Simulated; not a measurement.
# Tl6Tb2, r2SCAN +U: a self-consistent calculation at fixed positions

Program: an electronic-structure code (development build), plane waves with its own PAW datasets. The cell matches entry 1540875 of the Crystallography Open Database, at 1.015 times its volume per atom.

## Input

Lengths are in Å, energies in eV and positions fractional. Keys for the starting density, mixing and convergence are left out.

```yaml
crystal:
  lattice:
    - [4.70554837, 4.70554837, 0.0]
    - [4.70554837, -4.70554837, 0.0]
    - [0.0, 0.0, 4.70554837]
  atoms:
    - { symbol: Tl, position: [0.25, 0.75, 0.5] }
    - { symbol: Tl, position: [0.75, 0.25, 0.5] }
    - { symbol: Tl, position: [0.25, 0.25, 0.5] }
    - { symbol: Tl, position: [0.75, 0.75, 0.5] }
    - { symbol: Tl, position: [0.0, 0.5, 0.0] }
    - { symbol: Tl, position: [0.5, 0.0, 0.0] }
    - { symbol: Tb, position: [0.0, 0.0, 0.0], spin: 6.0 }
    - { symbol: Tb, position: [0.5, 0.5, 0.0], spin: -6.0 }
kpoints:
  mp_grid: { grid: [3, 3, 4], shift: [0.0, 0.0, 0.5] }
magnetization:
  spin_polarized: true
scf:
  occupations: { method: gaussian, width: 0.2304 }
hamiltonian:
  pseudopotentials: { kind: paw }
  xc: r2scan
  hubbard:
    projectors: all-electron-ortho-atomic
    sites: [{ species: Tb, l: f, u_eff: 5.53 }]
basis:
  ecutwfc: 500
```

## Result

- Free energy: -88667.3107 eV per cell, -11083.4138 eV per atom (its zero depends on the PAW datasets)
- Energy extrapolated to zero smearing: -88667.2616 eV per cell
- Valence electrons: 116
- k-points at the start of the run: 18 (the crystal's symmetry wasn't imposed)
- Spin: collinear
- Total spin moment of the cell: about 0.0 μB

Electrons near each atom are the smooth valence density's integral over a sphere (radii in Å: Tl 1.40, Tb 1.40). The spheres may overlap, only waves up to 11 Å⁻¹ are summed, and the values aren't ionic charges. The spin moments are the program's own, from other spheres that don't overlap.

| Atom | Electrons | Spin moment, μB |
|---|---|---|
| Tl 1 | 11.36 | 0.00 |
| Tl 2 | 11.36 | 0.00 |
| Tl 3 | 11.36 | 0.00 |
| Tl 4 | 11.36 | 0.00 |
| Tl 5 | 11.36 | 0.00 |
| Tl 6 | 11.36 | 0.00 |
| Tb 7 | 16.64 | 6.27 |
| Tb 8 | 16.64 | -6.27 |

Long-wave Fourier components of the smooth valence density, as its integral over the cell times exp(-iG·r), in electrons:

| h k l | d, Å | Re | Im |
|---|---|---|---|
| 0 0 1 | 4.705 | 10.2 | 0.00 |
| 1 1 0 | 4.705 | 10.2 | 0.00 |
| 1 -1 0 | 4.705 | 10.2 | 0.00 |
| 0 2 0 | 3.327 | 9.09 | 0.00 |
| 1 1 1 | 3.327 | 9.12 | 0.00 |
| 1 1 -1 | 3.327 | 9.12 | 0.00 |
| 1 -1 1 | 3.327 | 9.12 | 0.00 |
| 1 -1 -1 | 3.327 | 9.12 | 0.00 |
| 2 0 0 | 3.327 | 9.09 | 0.00 |
| 0 2 1 | 2.717 | 57.9 | 0.00 |
| 0 2 -1 | 2.717 | 57.9 | 0.00 |
| 2 0 1 | 2.717 | 57.9 | 0.00 |
| 2 0 -1 | 2.717 | 57.9 | 0.00 |
| 0 0 2 | 2.353 | 48.5 | 0.00 |

This state isn't known to be the ground state. An open f shell has many self-consistent states, and a run often ends in a higher one.
